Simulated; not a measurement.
# Ca2Tl6, a composed functional: a self-consistent calculation at fixed positions

Program: an electronic-structure code (development build), plane waves with its own PAW datasets. The cell is a crystal's, with a point defect. It was generated, and needn't be a real material.

## Input

Lengths are in Å, energies in eV and positions fractional. Keys for the starting density, mixing and convergence are left out.

```yaml
crystal:
  lattice:
    - [4.708166, -0.098137, -4.710294]
    - [-0.046583, 4.797355, 0.051555]
    - [4.697155, 0.004972, 4.699283]
  atoms:
    - { symbol: Ca, position: [0.23816, 0.513818, 0.731675] }
    - { symbol: Tl, position: [0.723621, 0.495252, 0.254904] }
    - { symbol: Tl, position: [0.98378, 0.002265, 0.520849] }
    - { symbol: Tl, position: [0.490116, 0.994078, 0.991076] }
    - { symbol: Tl, position: [0.23607, 0.51872, 0.272135] }
    - { symbol: Tl, position: [0.736596, 0.484332, 0.743104] }
    - { symbol: Ca, position: [0.004181, 0.018328, 0.005473] }
    - { symbol: Tl, position: [0.478448, 0.023669, 0.50278] }
kpoints:
  mp_grid: { grid: [3, 4, 3], shift: [0.5, 0.5, 0.0] }
magnetization:
  spin_polarized: false
scf:
  occupations: { method: methfessel_paxton, width: 0.1687 }
  lower_state_search: "off"
hamiltonian:
  pseudopotentials: { kind: paw }
  xc: { exchange: r2scan, correlation: pbe }
basis:
  ecutwfc: 500
```

## Result

- Free energy: -72385.2134 eV per cell, -9048.1517 eV per atom (its zero depends on the PAW datasets)
- Energy extrapolated to zero smearing: -72385.2144 eV per cell
- Valence electrons: 98
- k-points at the start of the run: 18
- Spin: not polarised

Electrons near each atom are the smooth valence density's integral over a sphere (radii in Å: Ca 1.40, Tl 1.40). The spheres may overlap, only waves up to 11 Å⁻¹ are summed, and the values aren't ionic charges.

| Atom | Electrons |
|---|---|
| Ca 1 | 8.47 |
| Tl 2 | 11.28 |
| Tl 3 | 11.35 |
| Tl 4 | 11.32 |
| Tl 5 | 11.35 |
| Tl 6 | 11.34 |
| Ca 7 | 8.41 |
| Tl 8 | 11.32 |

Long-wave Fourier components of the smooth valence density, as its integral over the cell times exp(-iG·r), in electrons:

| h k l | d, Å | Re | Im |
|---|---|---|---|
| 1 0 0 | 6.658 | -3.82 | 1.26 |
| 0 0 1 | 6.644 | -5.99 | -0.64 |
| 0 1 0 | 4.796 | -0.05 | -1.55 |
| 1 0 -1 | 4.704 | 0.06 | 0.26 |
| 1 0 1 | 4.702 | -4.93 | 1.82 |
| 1 -1 0 | 3.946 | -3.63 | -3.31 |
| 0 1 1 | 3.891 | 1.70 | 4.37 |
| 0 1 -1 | 3.886 | -0.34 | -2.77 |
| 1 1 0 | 3.839 | 1.52 | -2.63 |
| 1 -1 -1 | 3.395 | -3.35 | 0.76 |
| 1 -1 1 | 3.391 | -0.02 | 0.13 |
| 2 0 0 | 3.329 | 0.17 | -1.75 |
| 1 1 1 | 3.325 | -0.14 | -3.58 |
| 1 1 -1 | 3.322 | -3.40 | -3.59 |

This state isn't known to be the ground state.
